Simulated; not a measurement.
# I2O2Cl2, BLYP: a self-consistent calculation at fixed positions

Program: an electronic-structure code (development build), plane waves with its own PAW datasets. The cell is a known structure type with other elements put in, at an estimated volume. It was generated, and needn't be a real material.

## Input

Lengths are in Å, energies in eV and positions fractional. Keys for the starting density, mixing and convergence are left out.

```yaml
crystal:
  lattice:
    - [3.962505, 0.0, 0.0]
    - [0.0, 3.533862, 0.0]
    - [0.0, 0.0, 8.46424]
  atoms:
    - { symbol: I, position: [0.0, 0.5, 0.113] }
    - { symbol: I, position: [0.5, 0.0, 0.887] }
    - { symbol: O, position: [0.0, 0.0, 0.98] }
    - { symbol: O, position: [0.5, 0.5, 0.02] }
    - { symbol: Cl, position: [0.0, 0.0, 0.336] }
    - { symbol: Cl, position: [0.5, 0.5, 0.664] }
kpoints:
  mp_grid: { grid: [5, 5, 2], shift: [0.0, 0.5, 0.5] }
magnetization:
  spin_polarized: false
scf:
  occupations: { method: methfessel_paxton, width: 0.0925 }
  lower_state_search: "off"
hamiltonian:
  pseudopotentials: { kind: paw }
  xc: blyp
basis:
  ecutwfc: 420
```

## Result

- Free energy: -18356.4740 eV per cell, -3059.4123 eV per atom (its zero depends on the PAW datasets)
- Energy extrapolated to zero smearing: -18356.4740 eV per cell
- Valence electrons: 60
- k-points at the start of the run: 9
- Spin: not polarised

Electrons near each atom are the smooth valence density's integral over a sphere (radii in Å: I 1.40, O 0.95, Cl 1.28). The spheres may overlap, only waves up to 11 Å⁻¹ are summed, and the values aren't ionic charges.

| Atom | Electrons |
|---|---|
| I 1 | 15.36 |
| I 2 | 15.36 |
| O 3 | 5.82 |
| O 4 | 5.82 |
| Cl 5 | 6.22 |
| Cl 6 | 6.22 |

Long-wave Fourier components of the smooth valence density, as its integral over the cell times exp(-iG·r), in electrons:

| h k l | d, Å | Re | Im |
|---|---|---|---|
| 0 0 1 | 8.464 | 28.4 | 0.00 |
| 0 0 2 | 4.232 | 9.02 | 0.00 |
| 1 0 1 | 3.589 | 0.00 | -21.0 |
| 1 0 -1 | 3.589 | 0.00 | 21.0 |
| 0 1 1 | 3.261 | 0.00 | 8.37 |
| 0 1 -1 | 3.261 | 0.00 | -8.37 |
| 1 0 2 | 2.893 | 0.00 | -11.2 |
| 1 0 -2 | 2.893 | 0.00 | 11.2 |
| 0 0 3 | 2.821 | 4.30 | 0.00 |
| 0 1 2 | 2.713 | 0.00 | 25.5 |
| 0 1 -2 | 2.713 | 0.00 | -25.5 |
| 1 1 0 | 2.637 | -4.13 | 0.00 |
| 1 -1 0 | 2.637 | -4.13 | 0.00 |
| 1 1 1 | 2.518 | -7.85 | 0.00 |

This state isn't known to be the ground state.
